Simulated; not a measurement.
# Pt2Sm2Ge2, r2SCAN: a self-consistent calculation at fixed positions

Program: an electronic-structure code (development build), plane waves with its own PAW datasets. The cell is a known structure type with other elements put in, at an estimated volume. It was generated, and needn't be a real material.

## Input

Lengths are in Å, energies in eV and positions fractional. Keys for the starting density, mixing and convergence are left out.

```yaml
crystal:
  lattice:
    - [-2.24662482, 3.72877347, 3.9003908]
    - [4.49324965, 0.0, 0.0]
    - [2.24662482, 3.72877347, -3.9003908]
  atoms:
    - { symbol: Pt, position: [0.0357, 0.314, 0.4077] }
    - { symbol: Pt, position: [0.5923, 0.314, 0.9643] }
    - { symbol: Sm, position: [0.186, 0.686, 0.814] }
    - { symbol: Sm, position: [0.625, 0.625, 0.375] }
    - { symbol: Ge, position: [0.19, 0.984, 0.222] }
    - { symbol: Ge, position: [0.778, 0.984, 0.81] }
kpoints:
  mp_grid: { grid: [4, 5, 4], shift: [0.5, 0.5, 0.5] }
magnetization:
  spin_polarized: false
scf:
  occupations: { method: fermi_dirac }
  lower_state_search: standard
hamiltonian:
  pseudopotentials: { kind: paw }
  xc: r2scan
basis:
  ecutwfc: 500
```

## Result

- Free energy: -50192.3475 eV per cell, -8365.3913 eV per atom (its zero depends on the PAW datasets)
- Energy extrapolated to zero smearing: -50192.1739 eV per cell
- Valence electrons: 96
- k-points at the start of the run: 40 (the crystal's symmetry wasn't imposed)
- Spin: not polarised

Electrons near each atom are the smooth valence density's integral over a sphere (radii in Å: Pt 1.40, Sm 1.40, Ge 1.40). The spheres may overlap, only waves up to 11 Å⁻¹ are summed, and the values aren't ionic charges.

| Atom | Electrons |
|---|---|
| Pt 1 | 17.03 |
| Pt 2 | 17.03 |
| Sm 3 | 13.69 |
| Sm 4 | 13.66 |
| Ge 5 | 13.04 |
| Ge 6 | 13.04 |

Long-wave Fourier components of the smooth valence density, as its integral over the cell times exp(-iG·r), in electrons:

| h k l | d, Å | Re | Im |
|---|---|---|---|
| 0 0 1 | 5.391 | 4.80 | -2.93 |
| 1 0 0 | 5.391 | 4.80 | 2.93 |
| 1 0 -1 | 3.900 | -4.33 | 5.09 |
| 0 1 0 | 3.893 | -0.25 | -4.83 |
| 1 -1 -1 | 3.893 | -0.25 | -4.83 |
| 0 1 1 | 3.849 | 1.38 | 0.00 |
| 1 -1 0 | 3.849 | 1.37 | 0.00 |
| 1 0 1 | 3.729 | -22.0 | 0.00 |
| 0 1 -1 | 2.740 | 12.8 | -3.72 |
| 1 1 0 | 2.740 | 12.8 | -3.73 |
| 1 -1 -2 | 2.740 | 12.8 | -3.72 |
| 2 -1 -1 | 2.740 | 12.8 | -3.72 |
| 0 0 2 | 2.695 | -7.80 | 29.6 |
| 2 0 0 | 2.695 | -7.79 | -29.6 |

This state isn't known to be the ground state.
